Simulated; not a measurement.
# CrPr2Br6, PBE +U: a self-consistent calculation at fixed positions

Program: an electronic-structure code (development build), plane waves with its own PAW datasets. The cell is a known structure type with other elements put in, at an estimated volume. It was generated, and needn't be a real material.

## Input

Lengths are in Å, energies in eV and positions fractional. Keys for the starting density, mixing and convergence are left out.

```yaml
crystal:
  lattice:
    - [0.0, 4.77978634, 4.77978634]
    - [4.77978634, 0.0, 4.77978634]
    - [4.77978634, 4.77978634, 0.0]
  atoms:
    - { symbol: Cr, position: [0.0, 0.0, 0.0] }
    - { symbol: Pr, position: [0.25, 0.25, 0.25] }
    - { symbol: Pr, position: [0.75, 0.75, 0.75] }
    - { symbol: Br, position: [0.75, 0.25, 0.25] }
    - { symbol: Br, position: [0.25, 0.75, 0.25] }
    - { symbol: Br, position: [0.25, 0.75, 0.75] }
    - { symbol: Br, position: [0.75, 0.25, 0.75] }
    - { symbol: Br, position: [0.25, 0.25, 0.75] }
    - { symbol: Br, position: [0.75, 0.75, 0.25] }
kpoints:
  mp_grid: { grid: [3, 3, 3], shift: [0.0, 0.0, 0.0] }
magnetization:
  spin_polarized: true
scf:
  occupations: { method: fermi_dirac }
hamiltonian:
  pseudopotentials: { kind: paw }
  xc: pbe
  hubbard:
    projectors: all-electron-ortho-atomic
    sites: [{ species: Cr, l: d, u_eff: 6.78 }]
basis:
  ecutwfc: 420
```

## Result

- Free energy: -33952.7958 eV per cell, -3772.5329 eV per atom (its zero depends on the PAW datasets)
- Energy extrapolated to zero smearing: -33952.6739 eV per cell
- Valence electrons: 82
- k-points at the start of the run: 14 (the crystal's symmetry wasn't imposed)
- Spin: collinear
- Total spin moment of the cell: about -1.5 μB

Electrons near each atom are the smooth valence density's integral over a sphere (radii in Å: Cr 1.40, Pr 1.40, Br 1.40). The spheres may overlap, only waves up to 11 Å⁻¹ are summed, and the values aren't ionic charges. The spin moments are the program's own, from other spheres that don't overlap.

| Atom | Electrons | Spin moment, μB |
|---|---|---|
| Cr 1 | 13.80 | 3.54 |
| Pr 2 | 10.40 | -2.68 |
| Pr 3 | 10.40 | -2.68 |
| Br 4 | 6.23 | -0.03 |
| Br 5 | 6.25 | 0.01 |
| Br 6 | 6.23 | -0.03 |
| Br 7 | 6.25 | 0.01 |
| Br 8 | 6.25 | 0.01 |
| Br 9 | 6.25 | 0.01 |

Eigenvalues of the Hubbard occupation matrices (spin up; spin down):

- Cr 1 3d: 0.53 0.98 0.99 0.99 0.99; 0.04 0.04 0.04 0.15 0.17

Long-wave Fourier components of the smooth valence density, as its integral over the cell times exp(-iG·r), in electrons:

| h k l | d, Å | Re | Im |
|---|---|---|---|
| 0 0 1 | 5.519 | 12.2 | 0.00 |
| 0 1 0 | 5.519 | 12.2 | 0.00 |
| 1 0 0 | 5.519 | 12.2 | 0.00 |
| 1 1 1 | 5.519 | 12.2 | 0.00 |
| 0 1 1 | 4.780 | 4.02 | 0.00 |
| 1 0 1 | 4.780 | 3.92 | 0.00 |
| 1 1 0 | 4.780 | 3.92 | 0.00 |
| 0 1 -1 | 3.380 | 16.3 | 0.00 |
| 1 0 -1 | 3.380 | 16.4 | 0.00 |
| 1 1 2 | 3.380 | 16.4 | 0.00 |
| 1 2 1 | 3.380 | 16.4 | 0.00 |
| 1 -1 0 | 3.380 | 16.4 | 0.00 |
| 2 1 1 | 3.380 | 16.3 | 0.00 |
| 0 1 2 | 2.882 | 9.21 | 0.00 |

This state isn't known to be the ground state. An open f shell has many self-consistent states, and a run often ends in a higher one.
